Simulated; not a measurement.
# KO2Mn, r2SCAN: a self-consistent calculation at fixed positions

Program: an electronic-structure code (development build), plane waves with its own PAW datasets. The cell is a known structure type with other elements put in, at an estimated volume. It was generated, and needn't be a real material.

## Input

Lengths are in Å, energies in eV and positions fractional. Keys for the starting density, mixing and convergence are left out.

```yaml
crystal:
  lattice:
    - [3.091487, 0.0, 0.0]
    - [-1.545744, 2.677317, 0.0]
    - [-1.545744, 0.892439, 6.056634]
  atoms:
    - { symbol: K, position: [0.0, 0.0, 0.0] }
    - { symbol: O, position: [0.2241, 0.7759, 0.6723] }
    - { symbol: O, position: [0.7759, 0.2241, 0.3277] }
    - { symbol: Mn, position: [0.5, 0.5, 0.5] }
kpoints:
  mp_grid: { grid: [7, 7, 3], shift: [0.5, 0.5, 0.5] }
magnetization:
  spin_polarized: false
scf:
  occupations: { method: fermi_dirac }
  lower_state_search: "off"
hamiltonian:
  pseudopotentials: { kind: paw }
  xc: r2scan
basis:
  ecutwfc: 500
```

## Result

- Free energy: -6583.8282 eV per cell, -1645.9571 eV per atom (its zero depends on the PAW datasets)
- Energy extrapolated to zero smearing: -6583.7196 eV per cell
- Valence electrons: 36
- k-points at the start of the run: 44
- Spin: not polarised

Electrons near each atom are the smooth valence density's integral over a sphere (radii in Å: K 1.40, O 0.95, Mn 1.40). The spheres may overlap, only waves up to 11 Å⁻¹ are summed, and the values aren't ionic charges.

| Atom | Electrons |
|---|---|
| K 1 | 7.95 |
| O 2 | 5.66 |
| O 3 | 5.66 |
| Mn 4 | 14.72 |

Long-wave Fourier components of the smooth valence density, as the integral over the cell of the density times exp(-iG·r), in electrons:

| h k l | d, Å | Re | Im |
|---|---|---|---|
| 0 0 1 | 6.057 | -11.3 | 0.00 |
| 0 0 2 | 3.028 | 10.2 | 0.00 |
| 0 1 0 | 2.649 | -3.71 | 0.00 |
| 1 0 0 | 2.649 | -3.71 | 0.00 |
| 1 -1 -1 | 2.649 | -3.71 | 0.00 |
| 0 1 1 | 2.568 | 6.00 | 0.00 |
| 1 0 -1 | 2.568 | 6.00 | 0.00 |
| 1 -1 0 | 2.568 | 6.00 | 0.00 |
| 0 1 -1 | 2.307 | 18.0 | 0.00 |
| 1 0 1 | 2.307 | 18.0 | 0.00 |
| 1 -1 -2 | 2.307 | 18.0 | 0.00 |
| 0 1 2 | 2.155 | 0.07 | 0.00 |
| 1 0 -2 | 2.155 | 0.07 | 0.00 |
| 1 -1 1 | 2.155 | 0.07 | 0.00 |

This state isn't known to be the ground state. Spin polarisation was switched off, and a magnetic state may lie much lower.
